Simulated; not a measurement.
# K4As4Sn4, PBE: a self-consistent calculation at fixed positions

Program: an electronic-structure code (development build), plane waves with its own PAW datasets. The cell is strained, with displaced atoms. It was generated, and needn't be a real material.

## Input

Lengths are in Å, energies in eV and positions fractional. Keys for the starting density, mixing and convergence are left out.

```yaml
crystal:
  lattice:
    - [5.959377, 3.410859, -0.005175]
    - [-2.047119, 3.515924, -0.115091]
    - [4.175293, -0.36923, 12.491696]
  atoms:
    - { symbol: K, position: [0.16654, 0.552849, 0.004577] }
    - { symbol: K, position: [0.662659, 0.984533, 0.992037] }
    - { symbol: K, position: [0.087995, 0.238231, 0.50281] }
    - { symbol: K, position: [0.578241, 0.740025, 0.492444] }
    - { symbol: As, position: [0.349206, 0.317719, 0.655906] }
    - { symbol: As, position: [0.826824, 0.830657, 0.664524] }
    - { symbol: As, position: [0.252361, 0.10603, 0.165318] }
    - { symbol: As, position: [0.775933, 0.56628, 0.159391] }
    - { symbol: Sn, position: [0.364345, 0.649733, 0.272445] }
    - { symbol: Sn, position: [0.880401, 0.157878, 0.276974] }
    - { symbol: Sn, position: [0.089789, 0.951971, 0.784424] }
    - { symbol: Sn, position: [0.626534, 0.382781, 0.760623] }
kpoints:
  mp_grid: { grid: [3, 5, 2], shift: [0.5, 0.0, 0.5] }
magnetization:
  spin_polarized: false
scf:
  occupations: { method: fermi_dirac }
  lower_state_search: "off"
hamiltonian:
  pseudopotentials: { kind: paw }
  xc: pbe
basis:
  ecutwfc: 420
```

## Result

- Free energy: -49675.9082 eV per cell, -4139.6590 eV per atom (its zero depends on the PAW datasets)
- Energy extrapolated to zero smearing: -49675.9064 eV per cell
- Valence electrons: 152
- k-points at the start of the run: 15
- Spin: not polarised

Electrons near each atom are the smooth valence density's integral over a sphere (radii in Å: K 1.40, As 1.40, Sn 1.40). The spheres may overlap, only waves up to 11 Å⁻¹ are summed, and the values aren't ionic charges.

| Atom | Electrons |
|---|---|
| K 1 | 7.92 |
| K 2 | 7.88 |
| K 3 | 7.90 |
| K 4 | 7.90 |
| As 5 | 14.07 |
| As 6 | 14.22 |
| As 7 | 14.20 |
| As 8 | 14.06 |
| Sn 9 | 12.25 |
| Sn 10 | 12.28 |
| Sn 11 | 12.18 |
| Sn 12 | 12.37 |

Long-wave Fourier components of the smooth valence density, as the integral over the cell of the density times exp(-iG·r), in electrons:

| h k l | d, Å | Re | Im |
|---|---|---|---|
| 0 0 1 | 12.422 | -0.71 | -0.30 |
| 1 0 0 | 6.621 | 2.62 | 1.66 |
| 1 0 1 | 6.615 | -1.43 | -2.33 |
| 0 0 2 | 6.211 | -39.5 | -33.8 |
| 1 0 -1 | 5.290 | 8.16 | 1.75 |
| 1 0 2 | 5.281 | -2.10 | -0.47 |
| 0 0 3 | 4.141 | 0.78 | 0.87 |
| 0 1 -1 | 4.047 | -1.44 | -2.17 |
| 1 0 -2 | 4.029 | -2.62 | -4.31 |
| 1 0 3 | 4.022 | -0.02 | 2.95 |
| 0 1 0 | 3.974 | 1.42 | -4.32 |
| 0 1 -2 | 3.733 | 2.07 | 2.08 |
| 0 1 1 | 3.568 | 1.88 | 6.90 |
| 1 -1 1 | 3.508 | 0.76 | 5.46 |

This state isn't known to be the ground state.
